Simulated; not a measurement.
# Fe2N2, PBE +U: a self-consistent calculation at fixed positions

Program: an electronic-structure code (development build), plane waves with its own PAW datasets. The cell is a known structure type with other elements put in, at an estimated volume. It was generated, and needn't be a real material.

## Input

Lengths are in Å, energies in eV and positions fractional. Keys for the starting density, mixing and convergence are left out.

```yaml
crystal:
  lattice:
    - [4.25773633, 2.12886816, 2.12886816]
    - [2.12886816, 4.25773633, 2.12886816]
    - [2.12886816, 2.12886816, 4.25773633]
  atoms:
    - { symbol: Fe, position: [0.0, 0.0, 0.0], spin: 5.0 }
    - { symbol: Fe, position: [0.5, 0.5, 0.5], spin: -5.0 }
    - { symbol: "N", position: [0.25, 0.25, 0.25] }
    - { symbol: "N", position: [0.75, 0.75, 0.75] }
kpoints:
  mp_grid: { grid: [7, 7, 7], shift: [0.0, 0.0, 0.0] }
magnetization:
  spin_polarized: true
scf:
  occupations: { method: gaussian, width: 0.046 }
hamiltonian:
  pseudopotentials: { kind: paw }
  xc: pbe
  hubbard:
    projectors: all-electron-ortho-atomic
    sites: [{ species: Fe, l: d, u_eff: 4.68 }]
basis:
  ecutwfc: 420
```

## Result

- Free energy: -9722.9412 eV per cell, -2430.7353 eV per atom (its zero depends on the PAW datasets)
- Energy extrapolated to zero smearing: -9722.9412 eV per cell
- Valence electrons: 42
- k-points at the start of the run: 44
- Spin: collinear
- Total spin moment of the cell: about 0.0 μB

Electrons near each atom are the smooth valence density's integral over a sphere (radii in Å: Fe 1.40, N 1.02). The spheres may overlap, only waves up to 11 Å⁻¹ are summed, and the values aren't ionic charges. The spin moments are the program's own, from other spheres that don't overlap.

| Atom | Electrons | Spin moment, μB |
|---|---|---|
| Fe 1 | 15.65 | 3.71 |
| Fe 2 | 15.65 | -3.71 |
| N 3 | 4.94 | 0.00 |
| N 4 | 4.94 | 0.00 |

Long-wave Fourier components of the smooth valence density, as its integral over the cell times exp(-iG·r), in electrons:

| h k l | d, Å | Re | Im |
|---|---|---|---|
| 0 1 1 | 2.458 | 14.1 | 0.00 |
| 1 0 1 | 2.458 | 14.1 | 0.00 |
| 1 1 0 | 2.458 | 14.1 | 0.00 |
| 2 2 2 | 2.458 | 14.1 | 0.00 |
| 1 1 2 | 2.129 | 22.3 | 0.00 |
| 1 2 1 | 2.129 | 22.3 | 0.00 |
| 2 1 1 | 2.129 | 22.3 | 0.00 |
| 0 1 -1 | 1.505 | 14.0 | 0.00 |
| 1 0 -1 | 1.505 | 14.0 | 0.00 |
| 1 -1 0 | 1.505 | 14.0 | 0.00 |
| 2 3 3 | 1.505 | 14.0 | 0.00 |
| 3 2 3 | 1.505 | 14.0 | 0.00 |
| 3 3 2 | 1.505 | 14.0 | 0.00 |
| 0 0 2 | 1.284 | 8.05 | 0.00 |

This state isn't known to be the ground state.
